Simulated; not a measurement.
# ScAg, a composed functional: a self-consistent calculation at fixed positions

Program: an electronic-structure code (development build), plane waves with its own PAW datasets. The cell is a known structure type with other elements put in, at an estimated volume. It was generated, and needn't be a real material.

## Input

Lengths are in Å, energies in eV and positions fractional. Keys for the starting density, mixing and convergence are left out.

```yaml
crystal:
  lattice:
    - [3.456595, 0.0, 0.0]
    - [0.0, 3.456595, 0.0]
    - [0.0, 0.0, 3.456595]
  atoms:
    - { symbol: Sc, position: [0.5, 0.5, 0.5] }
    - { symbol: Ag, position: [0.0, 0.0, 0.0] }
kpoints:
  mp_grid: { grid: [3, 3, 3], shift: [0, 0, 0] }
magnetization:
  spin_polarized: false
scf:
  occupations: { method: fermi_dirac }
hamiltonian:
  pseudopotentials: { kind: paw }
  xc:
    exchange: pbe
    correlation: pbe
    exx: { coeff: 0.155, omega: 0.287 }
basis:
  ecutwfc: 420
```

## Result

The hybrid ran on the mesh above. Its free energy and density were then corrected to a 5×5×5 mesh, by adding the change that a PBE run showed between the two meshes.

- Free energy: -9728.9480 eV per cell, -4864.4740 eV per atom (its zero depends on the PAW datasets)
- Valence electrons: 30
- k-points at the start of the run: 4
- Spin: not polarised

Electrons near each atom are the smooth valence density's integral over a sphere (radii in Å: Sc 1.40, Ag 1.40). The spheres may overlap, only waves up to 11 Å⁻¹ are summed, and the values aren't ionic charges.

| Atom | Electrons |
|---|---|
| Sc 1 | 9.36 |
| Ag 2 | 18.17 |

Long-wave Fourier components of the smooth valence density, as its integral over the cell times exp(-iG·r), in electrons:

| h k l | d, Å | Re | Im |
|---|---|---|---|
| 0 0 1 | 3.457 | 6.92 | 0.00 |
| 0 1 0 | 3.457 | 6.92 | 0.00 |
| 1 0 0 | 3.457 | 6.92 | 0.00 |
| 0 1 1 | 2.444 | 15.7 | 0.00 |
| 0 1 -1 | 2.444 | 15.7 | 0.00 |
| 1 0 1 | 2.444 | 15.7 | 0.00 |
| 1 0 -1 | 2.444 | 15.7 | 0.00 |
| 1 1 0 | 2.444 | 15.7 | 0.00 |
| 1 -1 0 | 2.444 | 15.7 | 0.00 |
| 1 1 1 | 1.996 | 4.13 | 0.00 |
| 1 1 -1 | 1.996 | 4.13 | 0.00 |
| 1 -1 1 | 1.996 | 4.13 | 0.00 |
| 1 -1 -1 | 1.996 | 4.13 | 0.00 |
| 0 0 2 | 1.728 | 9.84 | 0.00 |

This state isn't known to be the ground state.
